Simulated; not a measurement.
# NbCrF6, PBE +U: a self-consistent calculation at fixed positions

Program: an electronic-structure code (development build), plane waves with its own PAW datasets. The cell matches entry 4030623 of the Crystallography Open Database, at 0.997 times its volume per atom.

## Input

Lengths are in Å, energies in eV and positions fractional. Keys for the starting density, mixing and convergence are left out.

```yaml
crystal:
  lattice:
    - [-2.76716602, 2.76716602, 4.22202346]
    - [2.76716602, -2.76716602, 4.22202346]
    - [2.76716602, 2.76716602, -4.22202346]
  atoms:
    - { symbol: Nb, position: [0.0, 0.0, 0.0] }
    - { symbol: Cr, position: [0.5, 0.5, 0.0] }
    - { symbol: F, position: [0.244, 0.244, 0.488] }
    - { symbol: F, position: [0.244, 0.756, 0.0] }
    - { symbol: F, position: [0.756, 0.756, 0.512] }
    - { symbol: F, position: [0.756, 0.244, 0.0] }
    - { symbol: F, position: [0.216, 0.216, 0.0] }
    - { symbol: F, position: [0.784, 0.784, 0.0] }
kpoints:
  mp_grid: { grid: [4, 4, 5], shift: [0.0, 0.0, 0.5] }
magnetization:
  spin_polarized: true
scf:
  occupations: { method: fermi_dirac }
hamiltonian:
  pseudopotentials: { kind: paw }
  xc: pbe
  hubbard:
    projectors: all-electron-ortho-atomic
    sites: [{ species: Nb, l: d, u_eff: 2.26 }]
basis:
  ecutwfc: 420
```

## Result

- Free energy: -12782.3346 eV per cell, -1597.7918 eV per atom (its zero depends on the PAW datasets)
- Energy extrapolated to zero smearing: -12782.3194 eV per cell
- Valence electrons: 69
- k-points at the start of the run: 27
- Spin: collinear
- Total spin moment of the cell: about 3.1 μB

Electrons near each atom are the smooth valence density's integral over a sphere (radii in Å: Nb 1.40, Cr 1.40, F 0.96). The spheres may overlap, only waves up to 11 Å⁻¹ are summed, and the values aren't ionic charges. The spin moments are the program's own, from other spheres that don't overlap.

| Atom | Electrons | Spin moment, μB |
|---|---|---|
| Nb 1 | 12.80 | -0.36 |
| Cr 2 | 13.28 | 3.09 |
| F 3 | 6.81 | -0.01 |
| F 4 | 6.81 | -0.01 |
| F 5 | 6.81 | -0.01 |
| F 6 | 6.81 | -0.01 |
| F 7 | 6.80 | 0.03 |
| F 8 | 6.80 | 0.03 |

Eigenvalues of the Hubbard occupation matrices (spin up; spin down):

- Nb 1 4d: 0.17 0.21 0.21 0.25 0.28; 0.21 0.21 0.25 0.28 0.91

Long-wave Fourier components of the smooth valence density, as its integral over the cell times exp(-iG·r), in electrons:

| h k l | d, Å | Re | Im |
|---|---|---|---|
| 0 1 -1 | 4.629 | 1.55 | 0.00 |
| 1 0 0 | 4.629 | 1.55 | 0.00 |
| 0 1 0 | 4.629 | 1.55 | 0.00 |
| 1 0 -1 | 4.629 | 1.55 | 0.00 |
| 1 1 -1 | 4.222 | 33.4 | 0.00 |
| 0 0 1 | 3.913 | 31.2 | 0.00 |
| 1 -1 0 | 3.913 | 31.2 | 0.00 |
| 0 2 -1 | 2.870 | 5.74 | 0.00 |
| 1 1 0 | 2.870 | 5.74 | 0.00 |
| 1 1 -2 | 2.870 | 5.74 | 0.00 |
| 2 0 -1 | 2.870 | 5.74 | 0.00 |
| 1 -1 1 | 2.767 | 4.58 | 0.00 |
| 1 -1 -1 | 2.767 | 4.58 | 0.00 |
| 2 1 -1 | 2.509 | -7.88 | 0.00 |

This state isn't known to be the ground state.
